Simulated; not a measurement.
# Cu2Ir4S8, PBE: a self-consistent calculation at fixed positions

Program: an electronic-structure code (development build), plane waves with its own PAW datasets. The cell matches entry 9009941 of the Crystallography Open Database, at 1.026 times its volume per atom.

## Input

Lengths are in Å, energies in eV and positions fractional. Keys for the starting density, mixing and convergence are left out.

```yaml
crystal:
  lattice:
    - [0.0, 4.966188, 4.966188]
    - [4.966188, 0.0, 4.966188]
    - [4.966188, 4.966188, 0.0]
  atoms:
    - { symbol: Cu, position: [0.0, 0.0, 0.0] }
    - { symbol: Cu, position: [0.25, 0.25, 0.25] }
    - { symbol: Ir, position: [0.625, 0.625, 0.625] }
    - { symbol: Ir, position: [0.125, 0.625, 0.625] }
    - { symbol: Ir, position: [0.625, 0.625, 0.125] }
    - { symbol: Ir, position: [0.625, 0.125, 0.625] }
    - { symbol: S, position: [0.385, 0.385, 0.385] }
    - { symbol: S, position: [0.405, 0.865, 0.865] }
    - { symbol: S, position: [0.385, 0.385, 0.845] }
    - { symbol: S, position: [0.865, 0.405, 0.865] }
    - { symbol: S, position: [0.845, 0.385, 0.385] }
    - { symbol: S, position: [0.865, 0.865, 0.865] }
    - { symbol: S, position: [0.385, 0.845, 0.385] }
    - { symbol: S, position: [0.865, 0.865, 0.405] }
kpoints:
  mp_grid: { grid: [3, 3, 3], shift: [0.0, 0.0, 0.0] }
magnetization:
  spin_polarized: false
scf:
  occupations: { method: fermi_dirac }
  lower_state_search: "off"
hamiltonian:
  pseudopotentials: { kind: paw }
  xc: pbe
basis:
  ecutwfc: 420
```

## Result

- Free energy: -68213.5202 eV per cell, -4872.3943 eV per atom (its zero depends on the PAW datasets)
- Energy extrapolated to zero smearing: -68213.3972 eV per cell
- Valence electrons: 154
- k-points at the start of the run: 4
- Spin: not polarised

Electrons near each atom are the smooth valence density's integral over a sphere (radii in Å: Cu 1.40, Ir 1.40, S 1.32). The spheres may overlap, only waves up to 11 Å⁻¹ are summed, and the values aren't ionic charges.

| Atom | Electrons |
|---|---|
| Cu 1 | 18.70 |
| Cu 2 | 18.70 |
| Ir 3 | 16.23 |
| Ir 4 | 16.23 |
| Ir 5 | 16.23 |
| Ir 6 | 16.23 |
| S 7 | 5.55 |
| S 8 | 5.55 |
| S 9 | 5.55 |
| S 10 | 5.55 |
| S 11 | 5.55 |
| S 12 | 5.55 |
| S 13 | 5.55 |
| S 14 | 5.55 |

Long-wave Fourier components of the smooth valence density, as its integral over the cell times exp(-iG·r), in electrons:

| h k l | d, Å | Re | Im |
|---|---|---|---|
| 0 0 1 | 5.734 | -5.53 | 5.53 |
| 0 1 0 | 5.734 | -5.53 | 5.53 |
| 1 0 0 | 5.734 | -5.53 | 5.53 |
| 1 1 1 | 5.734 | -5.53 | -5.53 |
| 0 1 -1 | 3.512 | 31.4 | 0.00 |
| 1 0 -1 | 3.512 | 31.4 | 0.00 |
| 1 1 2 | 3.512 | 31.4 | 0.00 |
| 1 -1 0 | 3.512 | 31.4 | 0.00 |
| 1 2 1 | 3.512 | 31.4 | 0.00 |
| 2 1 1 | 3.512 | 31.4 | 0.00 |
| 0 1 2 | 2.995 | 28.1 | 28.1 |
| 0 2 1 | 2.995 | 28.1 | 28.1 |
| 1 0 2 | 2.995 | 28.1 | 28.1 |
| 1 1 -1 | 2.995 | 28.1 | -28.1 |

This state isn't known to be the ground state.
